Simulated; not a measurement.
# CdSnNa2S4, PBE: a self-consistent calculation at fixed positions

Program: an electronic-structure code (development build), plane waves with its own PAW datasets. The cell is disordered. It was generated, and needn't be a real material.

## Input

Lengths are in Å, energies in eV and positions fractional. Keys for the starting density, mixing and convergence are left out.

```yaml
crystal:
  lattice:
    - [5.80254, -1.043933, -0.500439]
    - [0.28461, 6.763396, 0.08973]
    - [-0.124603, -1.028144, 5.740677]
  atoms:
    - { symbol: Cd, position: [0.163911, 0.259396, 0.145712] }
    - { symbol: Sn, position: [0.613704, 0.090487, 0.968147] }
    - { symbol: Na, position: [0.719644, 0.520847, 0.362087] }
    - { symbol: Na, position: [0.003035, 0.022141, 0.587529] }
    - { symbol: S, position: [0.401901, 0.387846, 0.742154] }
    - { symbol: S, position: [0.344428, 0.717604, 0.052514] }
    - { symbol: S, position: [0.90001, 0.595408, 0.889246] }
    - { symbol: S, position: [0.249801, 0.646971, 0.482066] }
kpoints:
  mp_grid: { grid: [3, 3, 3], shift: [0.0, 0.0, 0.0] }
magnetization:
  spin_polarized: false
scf:
  occupations: { method: fermi_dirac }
  lower_state_search: "off"
hamiltonian:
  pseudopotentials: { kind: paw }
  xc: pbe
basis:
  ecutwfc: 420
```

## Result

- Free energy: -20858.8238 eV per cell, -2607.3530 eV per atom (its zero depends on the PAW datasets)
- Energy extrapolated to zero smearing: -20858.7484 eV per cell
- Valence electrons: 76
- k-points at the start of the run: 14
- Spin: not polarised

Electrons near each atom are the smooth valence density's integral over a sphere (radii in Å: Cd 1.40, Sn 1.40, Na 1.40, S 1.32). The spheres may overlap, only waves up to 11 Å⁻¹ are summed, and the values aren't ionic charges.

| Atom | Electrons |
|---|---|
| Cd 1 | 18.57 |
| Sn 2 | 12.00 |
| Na 3 | 8.17 |
| Na 4 | 8.14 |
| S 5 | 5.00 |
| S 6 | 4.93 |
| S 7 | 4.94 |
| S 8 | 5.01 |

Long-wave Fourier components of the smooth valence density, as the integral over the cell of the density times exp(-iG·r), in electrons:

| h k l | d, Å | Re | Im |
|---|---|---|---|
| 0 1 0 | 6.602 | -3.09 | -16.1 |
| 1 0 0 | 5.834 | 4.04 | -8.59 |
| 0 0 1 | 5.727 | 13.4 | -7.74 |
| 0 1 -1 | 4.761 | 13.9 | -20.4 |
| 1 -1 0 | 4.740 | 9.42 | 5.72 |
| 1 0 -1 | 4.302 | 0.12 | 0.21 |
| 1 1 0 | 4.078 | -5.66 | -1.86 |
| 0 1 1 | 3.992 | -1.93 | -4.99 |
| 1 0 1 | 3.901 | -14.1 | -7.00 |
| 1 -1 1 | 3.739 | -5.14 | 2.00 |
| 1 1 -1 | 3.640 | -3.82 | -4.03 |
| 1 -1 -1 | 3.570 | -13.4 | 13.9 |
| 0 2 0 | 3.301 | 0.72 | -13.8 |
| 0 2 -1 | 3.106 | -16.0 | -15.9 |

This state isn't known to be the ground state.
